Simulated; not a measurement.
# HgN2Rb2, a composed functional: a self-consistent calculation at fixed positions

Program: an electronic-structure code (development build), plane waves with its own PAW datasets. The cell is a known structure type with other elements put in, at an estimated volume. It was generated, and needn't be a real material.

## Input

Lengths are in Å, energies in eV and positions fractional. Keys for the starting density, mixing and convergence are left out.

```yaml
crystal:
  lattice:
    - [4.481957, 4.481957, 0.0]
    - [4.481957, -4.481957, 0.0]
    - [0.0, 0.0, -4.481957]
  atoms:
    - { symbol: Hg, position: [0.0, 0.0, 0.0] }
    - { symbol: "N", position: [0.25, 0.75, 0.0] }
    - { symbol: "N", position: [0.75, 0.25, 0.0] }
    - { symbol: Rb, position: [0.25, 0.25, 0.5] }
    - { symbol: Rb, position: [0.75, 0.75, 0.5] }
kpoints:
  mp_grid: { grid: [3, 3, 4], shift: [0.5, 0.5, 0.0] }
magnetization:
  spin_polarized: false
scf:
  occupations: { method: fermi_dirac }
  lower_state_search: "off"
hamiltonian:
  pseudopotentials: { kind: paw }
  xc: { exchange: { rpbe: 0.22, b88: 0.78 }, correlation: lyp }
basis:
  ecutwfc: 420
```

## Result

- Free energy: -21157.0330 eV per cell, -4231.4066 eV per atom (its zero depends on the PAW datasets)
- Energy extrapolated to zero smearing: -21156.9121 eV per cell
- Valence electrons: 48
- k-points at the start of the run: 12
- Spin: not polarised

Electrons near each atom are the smooth valence density's integral over a sphere (radii in Å: Hg 1.40, N 1.02, Rb 1.40). The spheres may overlap, only waves up to 11 Å⁻¹ are summed, and the values aren't ionic charges.

| Atom | Electrons |
|---|---|
| Hg 1 | 18.65 |
| N 2 | 4.33 |
| N 3 | 4.33 |
| Rb 4 | 7.45 |
| Rb 5 | 7.45 |

Long-wave Fourier components of the smooth valence density, as its integral over the cell times exp(-iG·r), in electrons:

| h k l | d, Å | Re | Im |
|---|---|---|---|
| 0 1 0 | 6.338 | 17.7 | 0.00 |
| 1 0 0 | 6.338 | 17.7 | 0.00 |
| 0 0 1 | 4.482 | 12.6 | 0.00 |
| 1 1 0 | 4.482 | 12.6 | 0.00 |
| 1 -1 0 | 4.482 | 19.1 | 0.00 |
| 0 1 1 | 3.659 | 14.3 | 0.00 |
| 0 1 -1 | 3.659 | 14.3 | 0.00 |
| 1 0 1 | 3.659 | 14.3 | 0.00 |
| 1 0 -1 | 3.659 | 14.3 | 0.00 |
| 0 2 0 | 3.169 | -2.93 | 0.00 |
| 1 1 1 | 3.169 | 28.9 | 0.00 |
| 1 1 -1 | 3.169 | 28.9 | 0.00 |
| 1 -1 1 | 3.169 | -2.92 | 0.00 |
| 1 -1 -1 | 3.169 | -2.92 | 0.00 |

This state isn't known to be the ground state.
